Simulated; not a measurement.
# Sb3CuHf2, PBE: a self-consistent calculation at fixed positions

Program: an electronic-structure code (development build), plane waves with its own PAW datasets. The cell matches entry 1526691 of the Crystallography Open Database, at 1.009 times its volume per atom.

## Input

Lengths are in Å, energies in eV and positions fractional. Keys for the starting density, mixing and convergence are left out.

```yaml
crystal:
  lattice:
    - [3.933343, 0.0, 0.0]
    - [0.0, 3.933343, 0.0]
    - [0.0, 0.0, 8.620436]
  atoms:
    - { symbol: Sb, position: [0.5, 0.5, 0.0] }
    - { symbol: Cu, position: [0.0, 0.0, 0.0] }
    - { symbol: Hf, position: [0.0, 0.5, 0.734] }
    - { symbol: Hf, position: [0.5, 0.0, 0.266] }
    - { symbol: Sb, position: [0.0, 0.5, 0.382] }
    - { symbol: Sb, position: [0.5, 0.0, 0.618] }
kpoints:
  mp_grid: { grid: [5, 5, 2], shift: [0.5, 0.5, 0.5] }
magnetization:
  spin_polarized: false
scf:
  occupations: { method: fermi_dirac }
  lower_state_search: "off"
hamiltonian:
  pseudopotentials: { kind: paw }
  xc: pbe
basis:
  ecutwfc: 420
```

## Result

- Free energy: -57523.4756 eV per cell, -9587.2459 eV per atom (its zero depends on the PAW datasets)
- Energy extrapolated to zero smearing: -57523.4217 eV per cell
- Valence electrons: 116
- k-points at the start of the run: 6
- Spin: not polarised

Electrons near each atom are the smooth valence density's integral over a sphere (radii in Å: Sb 1.40, Cu 1.40, Hf 1.40). The spheres may overlap, only waves up to 11 Å⁻¹ are summed, and the values aren't ionic charges.

| Atom | Electrons |
|---|---|
| Sb 1 | 13.20 |
| Cu 2 | 18.47 |
| Hf 3 | 23.92 |
| Hf 4 | 23.92 |
| Sb 5 | 13.25 |
| Sb 6 | 13.25 |

Long-wave Fourier components of the smooth valence density, as its integral over the cell times exp(-iG·r), in electrons:

| h k l | d, Å | Re | Im |
|---|---|---|---|
| 0 0 1 | 8.620 | 6.77 | 0.00 |
| 0 0 2 | 4.310 | -11.2 | 0.00 |
| 0 1 0 | 3.933 | 5.31 | 0.00 |
| 1 0 0 | 3.933 | 5.31 | 0.00 |
| 0 1 1 | 3.578 | 5.48 | -24.5 |
| 0 1 -1 | 3.578 | 5.48 | 24.5 |
| 1 0 1 | 3.578 | 5.48 | 24.5 |
| 1 0 -1 | 3.578 | 5.48 | -24.5 |
| 0 1 2 | 2.905 | 5.73 | -10.4 |
| 0 1 -2 | 2.905 | 5.73 | 10.4 |
| 1 0 2 | 2.905 | 5.73 | 10.4 |
| 1 0 -2 | 2.905 | 5.73 | -10.4 |
| 0 0 3 | 2.873 | 43.3 | 0.00 |
| 1 1 0 | 2.781 | -27.1 | 0.00 |

This state isn't known to be the ground state.
